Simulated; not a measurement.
# Bi2, HSE06: a self-consistent calculation at fixed positions

Program: an electronic-structure code (development build), plane waves with its own PAW datasets. The cell is strained, with displaced atoms. It was generated, and needn't be a real material.

## Input

Lengths are in Å, energies in eV and positions fractional. Keys for the starting density, mixing and convergence are left out.

```yaml
crystal:
  lattice:
    - [3.219965, 3.038458, 0.160238]
    - [3.322162, -3.149961, -0.037128]
    - [1.068069, -0.119141, -3.144273]
  atoms:
    - { symbol: Bi, position: [0.203283, 0.291874, 0.865115] }
    - { symbol: Bi, position: [0.655355, 0.776633, 0.178124] }
kpoints:
  mp_grid: { grid: [3, 3, 4], shift: [0, 0, 0] }
magnetization:
  spin_polarized: false
scf:
  occupations: { method: fermi_dirac, width: 0.0455 }
hamiltonian:
  pseudopotentials: { kind: paw }
  xc: hse06
basis:
  ecutwfc: 420
```

## Result

The hybrid ran on the mesh above. Its free energy and density were then corrected to a 4×4×6 mesh, by adding the change that a PBE run showed between the two meshes.

- Free energy: -24800.3822 eV per cell, -12400.1911 eV per atom (its zero depends on the PAW datasets)
- Valence electrons: 30
- k-points at the start of the run: 19
- Spin: not polarised

Electrons near each atom are the smooth valence density's integral over a sphere (radii in Å: Bi 1.40). The spheres may overlap, only waves up to 11 Å⁻¹ are summed, and the values aren't ionic charges.

| Atom | Electrons |
|---|---|
| Bi 1 | 12.77 |
| Bi 2 | 12.77 |

Long-wave Fourier components of the smooth valence density, as its integral over the cell times exp(-iG·r), in electrons:

| h k l | d, Å | Re | Im |
|---|---|---|---|
| 0 1 0 | 4.414 | -1.00 | 0.22 |
| 1 0 0 | 4.362 | -2.90 | -1.38 |
| 0 0 1 | 3.159 | 9.13 | -1.25 |
| 1 1 0 | 3.117 | -15.6 | -3.63 |
| 1 -1 0 | 3.088 | 12.8 | 9.88 |
| 0 1 1 | 2.959 | 11.7 | -4.29 |
| 1 0 1 | 2.788 | 10.2 | 3.25 |
| 1 1 1 | 2.657 | -9.61 | -0.90 |
| 1 0 -1 | 2.377 | -8.86 | -5.80 |
| 0 1 -1 | 2.301 | -9.51 | 0.76 |
| 1 -1 -1 | 2.283 | 3.56 | 3.63 |
| 0 2 0 | 2.207 | -9.41 | 4.32 |
| 2 0 0 | 2.181 | -6.13 | -7.54 |
| 1 -1 1 | 2.140 | 5.40 | 3.12 |

This state isn't known to be the ground state.
